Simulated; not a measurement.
# Se2Mo, PBE0: a self-consistent calculation at fixed positions

Program: an electronic-structure code (development build), plane waves with its own PAW datasets. The cell is a known structure type with other elements put in, then strained and with its atoms displaced. It was generated, and needn't be a real material.

## Input

Lengths are in Å, energies in eV and positions fractional. Keys for the starting density, mixing and convergence are left out.

```yaml
crystal:
  lattice:
    - [3.592873, -0.00303, -0.002175]
    - [-1.799061, 3.136824, 0.006266]
    - [-0.00363, 0.009982, 6.072635]
  atoms:
    - { symbol: Se, position: [0.297225, 0.674891, 0.252977] }
    - { symbol: Se, position: [0.605773, 0.291991, 0.739123] }
    - { symbol: Mo, position: [0.005712, 0.995607, 0.004265], spin: 2.0 }
kpoints:
  mp_grid: { grid: [6, 6, 3], shift: [0, 0, 0] }
magnetization:
  spin_polarized: true
scf:
  occupations: { method: fermi_dirac }
hamiltonian:
  pseudopotentials: { kind: paw }
  xc: pbe0
basis:
  ecutwfc: 420
```

## Result

- Free energy: -15899.2270 eV per cell, -5299.7423 eV per atom (its zero depends on the PAW datasets)
- Energy extrapolated to zero smearing: -15899.2228 eV per cell
- Valence electrons: 46
- k-points at the start of the run: 56
- Spin: collinear
- Total spin moment of the cell: about 2.0 μB

Electrons near each atom are the smooth valence density's integral over a sphere (radii in Å: Se 1.40, Mo 1.40). The spheres may overlap, only waves up to 11 Å⁻¹ are summed, and the values aren't ionic charges. The spin moments are the program's own, from other spheres that don't overlap.

| Atom | Electrons | Spin moment, μB |
|---|---|---|
| Se 1 | 15.14 | -0.05 |
| Se 2 | 15.07 | -0.05 |
| Mo 3 | 12.52 | 1.53 |

Long-wave Fourier components of the smooth valence density, as its integral over the cell times exp(-iG·r), in electrons:

| h k l | d, Å | Re | Im |
|---|---|---|---|
| 0 0 1 | 6.073 | 10.5 | -0.34 |
| 0 1 0 | 3.135 | -0.05 | -0.61 |
| 1 -1 0 | 3.120 | -4.43 | -3.05 |
| 1 0 0 | 3.115 | -4.09 | -4.12 |
| 0 0 2 | 3.036 | -14.1 | -1.51 |
| 0 1 1 | 2.790 | 26.4 | 2.52 |
| 0 1 -1 | 2.782 | -11.9 | -1.13 |
| 1 -1 -1 | 2.778 | -9.25 | -3.19 |
| 1 0 1 | 2.772 | -8.61 | -5.84 |
| 1 -1 1 | 2.772 | 24.0 | 3.25 |
| 1 0 -1 | 2.771 | 23.8 | 4.73 |
| 0 1 2 | 2.185 | 9.66 | 0.59 |
| 1 -1 -2 | 2.179 | 15.6 | 1.52 |
| 0 1 -2 | 2.178 | 12.3 | 0.80 |

This state isn't known to be the ground state.
